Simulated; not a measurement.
# TiCoSn, a composed functional: a self-consistent calculation at fixed positions

Program: an electronic-structure code (development build), plane waves with its own PAW datasets. The cell is strained, with displaced atoms. It was generated, and needn't be a real material.

## Input

Lengths are in Å, energies in eV and positions fractional. Keys for the starting density, mixing and convergence are left out.

```yaml
crystal:
  lattice:
    - [0.06798, 2.916923, 2.95523]
    - [3.05041, -0.01032, 3.033529]
    - [2.969937, 2.914749, 0.070154]
  atoms:
    - { symbol: Ti, position: [0.25041, 0.254822, 0.236112], spin: 1.0 }
    - { symbol: Co, position: [0.996106, 0.006902, 0.9987], spin: -3.0 }
    - { symbol: Sn, position: [0.512498, 0.497882, 0.506843], spin: 0.0 }
kpoints:
  mp_grid: { grid: [5, 5, 5], shift: [0, 0, 0] }
magnetization:
  spin_polarized: true
scf:
  occupations: { method: fermi_dirac }
hamiltonian:
  pseudopotentials: { kind: paw }
  xc:
    exchange: hjs_pbesol
    correlation: pbesol
    exx: { coeff: 0.167, omega: 0.206 }
basis:
  ecutwfc: 420
```

## Result

- Free energy: -13541.2603 eV per cell, -4513.7534 eV per atom (its zero depends on the PAW datasets)
- Energy extrapolated to zero smearing: -13541.2406 eV per cell
- Valence electrons: 43
- k-points at the start of the run: 63
- Spin: collinear
- Total spin moment of the cell: about 1.4 μB

Electrons near each atom are the smooth valence density's integral over a sphere (radii in Å: Ti 1.40, Co 1.39, Sn 1.40). The spheres may overlap, only waves up to 11 Å⁻¹ are summed, and the values aren't ionic charges. The spin moments are the program's own, from other spheres that don't overlap.

| Atom | Electrons | Spin moment, μB |
|---|---|---|
| Ti 1 | 11.40 | -0.24 |
| Co 2 | 16.60 | 1.74 |
| Sn 3 | 12.71 | 0.01 |

Long-wave Fourier components of the smooth valence density, as its integral over the cell times exp(-iG·r), in electrons:

| h k l | d, Å | Re | Im |
|---|---|---|---|
| 0 1 0 | 3.472 | 4.01 | -8.78 |
| 1 1 1 | 3.456 | 3.87 | 8.89 |
| 1 0 0 | 3.353 | 4.32 | -6.82 |
| 0 0 1 | 3.350 | 5.03 | -7.32 |
| 0 1 1 | 2.973 | 13.4 | -1.10 |
| 1 1 0 | 2.957 | 13.3 | -0.52 |
| 1 0 1 | 2.921 | 13.2 | -1.18 |
| 1 2 1 | 2.151 | 21.1 | -0.97 |
| 1 -1 0 | 2.088 | 20.4 | 0.31 |
| 0 1 -1 | 2.081 | 20.4 | -0.79 |
| 1 1 2 | 2.079 | 20.3 | -0.14 |
| 2 1 1 | 2.075 | 20.3 | -0.62 |
| 1 0 -1 | 2.046 | 20.0 | -0.47 |
| 0 2 1 | 1.817 | 4.08 | 3.55 |

This state isn't known to be the ground state.
